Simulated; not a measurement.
# Yb4Pt8, r2SCAN: a self-consistent calculation at fixed positions

Program: an electronic-structure code (development build), plane waves with its own PAW datasets. The cell matches entry 1523876 of the Crystallography Open Database, at 0.970 times its volume per atom.

## Input

Lengths are in Å, energies in eV and positions fractional. Keys for the starting density, mixing and convergence are left out.

```yaml
crystal:
  lattice:
    - [0.0, 3.73442424, 3.73442424]
    - [7.46884849, 0.0, 7.46884849]
    - [3.73442424, 3.73442424, 0.0]
  atoms:
    - { symbol: Yb, position: [0.0, 0.0, 0.0], spin: 1.0 }
    - { symbol: Yb, position: [0.0, 0.5, 0.0], spin: 1.0 }
    - { symbol: Yb, position: [0.25, 0.125, 0.25], spin: 1.0 }
    - { symbol: Yb, position: [0.25, 0.625, 0.25], spin: 1.0 }
    - { symbol: Pt, position: [0.625, 0.3125, 0.625], spin: 0.0 }
    - { symbol: Pt, position: [0.625, 0.8125, 0.625], spin: 0.0 }
    - { symbol: Pt, position: [0.125, 0.3125, 0.625], spin: 0.0 }
    - { symbol: Pt, position: [0.125, 0.8125, 0.625], spin: 0.0 }
    - { symbol: Pt, position: [0.625, 0.3125, 0.125], spin: 0.0 }
    - { symbol: Pt, position: [0.625, 0.8125, 0.125], spin: 0.0 }
    - { symbol: Pt, position: [0.625, 0.0625, 0.625], spin: 0.0 }
    - { symbol: Pt, position: [0.625, 0.5625, 0.625], spin: 0.0 }
kpoints:
  mp_grid: { grid: [4, 2, 4], shift: [0.0, 0.0, 0.0] }
magnetization:
  spin_polarized: true
scf:
  occupations: { method: fermi_dirac }
hamiltonian:
  pseudopotentials: { kind: paw }
  xc: r2scan
basis:
  ecutwfc: 500
```

## Result

- Free energy: -155531.2347 eV per cell, -12960.9362 eV per atom (its zero depends on the PAW datasets)
- Energy extrapolated to zero smearing: -155530.9428 eV per cell
- Valence electrons: 240
- k-points at the start of the run: 8
- Spin: collinear

Electrons near each atom are the smooth valence density's integral over a sphere (radii in Å: Yb 1.40, Pt 1.40). The spheres may overlap, only waves up to 11 Å⁻¹ are summed, and the values aren't ionic charges. The spin moments are the program's own, from other spheres that don't overlap.

| Atom | Electrons | Spin moment, μB |
|---|---|---|
| Yb 1 | 22.14 | 0.17 |
| Yb 2 | 22.14 | 0.17 |
| Yb 3 | 22.14 | 0.17 |
| Yb 4 | 22.14 | 0.17 |
| Pt 5 | 17.32 | 0.01 |
| Pt 6 | 17.32 | 0.01 |
| Pt 7 | 17.32 | 0.01 |
| Pt 8 | 17.32 | 0.01 |
| Pt 9 | 17.32 | 0.01 |
| Pt 10 | 17.32 | 0.01 |
| Pt 11 | 17.32 | 0.01 |
| Pt 12 | 17.32 | 0.01 |

Long-wave Fourier components of the smooth valence density, as its integral over the cell times exp(-iG·r), in electrons:

| h k l | d, Å | Re | Im |
|---|---|---|---|
| 0 2 0 | 4.312 | -0.57 | 0.57 |
| 1 2 1 | 4.312 | -0.57 | -0.57 |
| 0 0 1 | 4.312 | -0.57 | 0.57 |
| 1 0 0 | 4.312 | -0.57 | 0.57 |
| 1 4 1 | 2.641 | 60.3 | 0.00 |
| 0 2 -1 | 2.641 | 60.3 | 0.00 |
| 1 -2 0 | 2.641 | 60.3 | 0.00 |
| 1 0 -1 | 2.641 | 60.3 | 0.00 |
| 1 2 2 | 2.641 | 60.3 | 0.00 |
| 2 2 1 | 2.641 | 60.3 | 0.00 |
| 0 4 1 | 2.252 | 48.7 | 48.7 |
| 1 4 0 | 2.252 | 48.7 | 48.7 |
| 1 -2 1 | 2.252 | 48.7 | -48.7 |
| 2 4 1 | 2.252 | 48.7 | -48.7 |

This state isn't known to be the ground state.
